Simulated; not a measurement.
# CRh2B2Ce, PBE: a self-consistent calculation at fixed positions

Program: an electronic-structure code (development build), plane waves with its own PAW datasets. The cell is strained, with displaced atoms. It was generated, and needn't be a real material.

## Input

Lengths are in Å, energies in eV and positions fractional. Keys for the starting density, mixing and convergence are left out.

```yaml
crystal:
  lattice:
    - [0.007466, 3.868269, -0.010517]
    - [3.858753, 0.007466, -0.006242]
    - [1.941374, 1.951792, -5.133427]
  atoms:
    - { symbol: C, position: [0.001953, 0.016797, 0.014362] }
    - { symbol: Rh, position: [0.756893, 0.281924, 0.491785] }
    - { symbol: Rh, position: [0.254967, 0.737507, 0.508314] }
    - { symbol: B, position: [0.113117, 0.139358, 0.732928] }
    - { symbol: B, position: [0.853694, 0.840132, 0.303975] }
    - { symbol: Ce, position: [0.516963, 0.495827, 0.001956] }
kpoints:
  mp_grid: { grid: [5, 5, 4], shift: [0.5, 0.5, 0.5] }
magnetization:
  spin_polarized: false
scf:
  occupations: { method: fermi_dirac }
  lower_state_search: "off"
hamiltonian:
  pseudopotentials: { kind: paw }
  xc: pbe
basis:
  ecutwfc: 420
```

## Result

- Free energy: -19947.5580 eV per cell, -3324.5930 eV per atom (its zero depends on the PAW datasets)
- Energy extrapolated to zero smearing: -19947.4758 eV per cell
- Valence electrons: 56
- k-points at the start of the run: 50
- Spin: not polarised

Electrons near each atom are the smooth valence density's integral over a sphere (radii in Å: C 1.06, Rh 1.40, B 1.15, Ce 1.40). The spheres may overlap, only waves up to 11 Å⁻¹ are summed, and the values aren't ionic charges.

| Atom | Electrons |
|---|---|
| C 1 | 4.24 |
| Rh 2 | 16.62 |
| Rh 3 | 16.59 |
| B 4 | 3.39 |
| B 5 | 3.52 |
| Ce 6 | 9.32 |

Long-wave Fourier components of the smooth valence density, as its integral over the cell times exp(-iG·r), in electrons:

| h k l | d, Å | Re | Im |
|---|---|---|---|
| 0 0 1 | 5.125 | -18.0 | -0.27 |
| 1 0 1 | 3.626 | -0.05 | 0.36 |
| 0 1 1 | 3.615 | 1.26 | -0.91 |
| 1 0 0 | 3.613 | -0.55 | 0.86 |
| 0 1 0 | 3.607 | -4.52 | -0.12 |
| 1 1 1 | 2.737 | -11.2 | 1.28 |
| 1 -1 0 | 2.727 | -11.2 | -0.68 |
| 1 0 2 | 2.568 | -5.01 | 0.37 |
| 0 0 2 | 2.562 | 21.7 | 0.01 |
| 0 1 2 | 2.562 | -3.80 | -0.24 |
| 0 1 -1 | 2.554 | 0.39 | -0.73 |
| 1 0 -1 | 2.554 | -4.04 | 0.11 |
| 1 1 2 | 2.421 | 21.3 | -2.55 |
| 1 -1 1 | 2.409 | 20.9 | 0.04 |

This state isn't known to be the ground state.
